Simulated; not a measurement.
# Mg2Mn2Ge4Yb2Co2, PBE: a self-consistent calculation at fixed positions

Program: an electronic-structure code (development build), plane waves with its own PAW datasets. The cell is a stack of two films. It was generated, and needn't be a real material.

## Input

Lengths are in Å, energies in eV and positions fractional. Keys for the starting density, mixing and convergence are left out.

```yaml
crystal:
  lattice:
    - [4.063718, -0.035399, -0.106053]
    - [0.05826, -6.587832, 0.235892]
    - [-0.23263, -0.314394, 8.592369]
  atoms:
    - { symbol: Mg, position: [0.634369, 0.733115, 0.327122] }
    - { symbol: Mg, position: [0.128519, 0.403826, 0.108903] }
    - { symbol: Mn, position: [0.639662, 0.567783, 0.125715] }
    - { symbol: Mn, position: [0.107704, 0.571401, 0.33992] }
    - { symbol: Ge, position: [0.632967, 0.297719, 0.353302] }
    - { symbol: Ge, position: [0.10819, 0.835497, 0.117226] }
    - { symbol: Ge, position: [0.983189, 0.959302, 0.612805] }
    - { symbol: Ge, position: [0.493401, 0.576339, 0.836043] }
    - { symbol: Yb, position: [0.001771, 0.467295, 0.618454] }
    - { symbol: Yb, position: [0.497402, 0.071672, 0.839649] }
    - { symbol: Co, position: [0.488071, 0.775067, 0.625064] }
    - { symbol: Co, position: [0.005482, 0.764563, 0.839058] }
kpoints:
  mp_grid: { grid: [5, 3, 2], shift: [0.0, 0.0, 0.5] }
magnetization:
  spin_polarized: false
scf:
  occupations: { method: cold, width: 0.0126 }
  lower_state_search: "off"
hamiltonian:
  pseudopotentials: { kind: paw }
  xc: pbe
basis:
  ecutwfc: 420
```

## Result

- Free energy: -66663.0877 eV per cell, -5555.2573 eV per atom (its zero depends on the PAW datasets)
- Energy extrapolated to zero smearing: -66663.0878 eV per cell
- Valence electrons: 188
- k-points at the start of the run: 15
- Spin: not polarised

Electrons near each atom are the smooth valence density's integral over a sphere (radii in Å: Mg 1.40, Mn 1.40, Ge 1.40, Yb 1.40, Co 1.39). The spheres may overlap, only waves up to 11 Å⁻¹ are summed, and the values aren't ionic charges.

| Atom | Electrons |
|---|---|
| Mg 1 | 9.74 |
| Mg 2 | 9.38 |
| Mn 3 | 14.92 |
| Mn 4 | 14.89 |
| Ge 5 | 12.79 |
| Ge 6 | 12.97 |
| Ge 7 | 13.13 |
| Ge 8 | 13.38 |
| Yb 9 | 22.20 |
| Yb 10 | 22.04 |
| Co 11 | 16.99 |
| Co 12 | 16.99 |

Long-wave Fourier components of the smooth valence density, as its integral over the cell times exp(-iG·r), in electrons:

| h k l | d, Å | Re | Im |
|---|---|---|---|
| 0 0 1 | 8.566 | -3.61 | 23.8 |
| 0 1 0 | 6.574 | -27.5 | 41.1 |
| 0 1 1 | 5.409 | 0.02 | 30.2 |
| 0 1 -1 | 5.040 | 17.9 | -21.7 |
| 0 0 2 | 4.283 | -27.2 | -7.34 |
| 1 0 0 | 4.059 | 3.12 | 1.83 |
| 1 0 -1 | 3.747 | -17.7 | -2.68 |
| 0 1 2 | 3.715 | 14.0 | 2.44 |
| 1 0 1 | 3.593 | -7.87 | -11.5 |
| 1 1 0 | 3.486 | -8.78 | 6.42 |
| 0 1 -2 | 3.474 | -9.24 | -19.4 |
| 1 -1 0 | 3.422 | -18.7 | -10.8 |
| 0 2 0 | 3.287 | 12.3 | -0.46 |
| 1 -1 -1 | 3.274 | 18.6 | -13.1 |

This state isn't known to be the ground state.
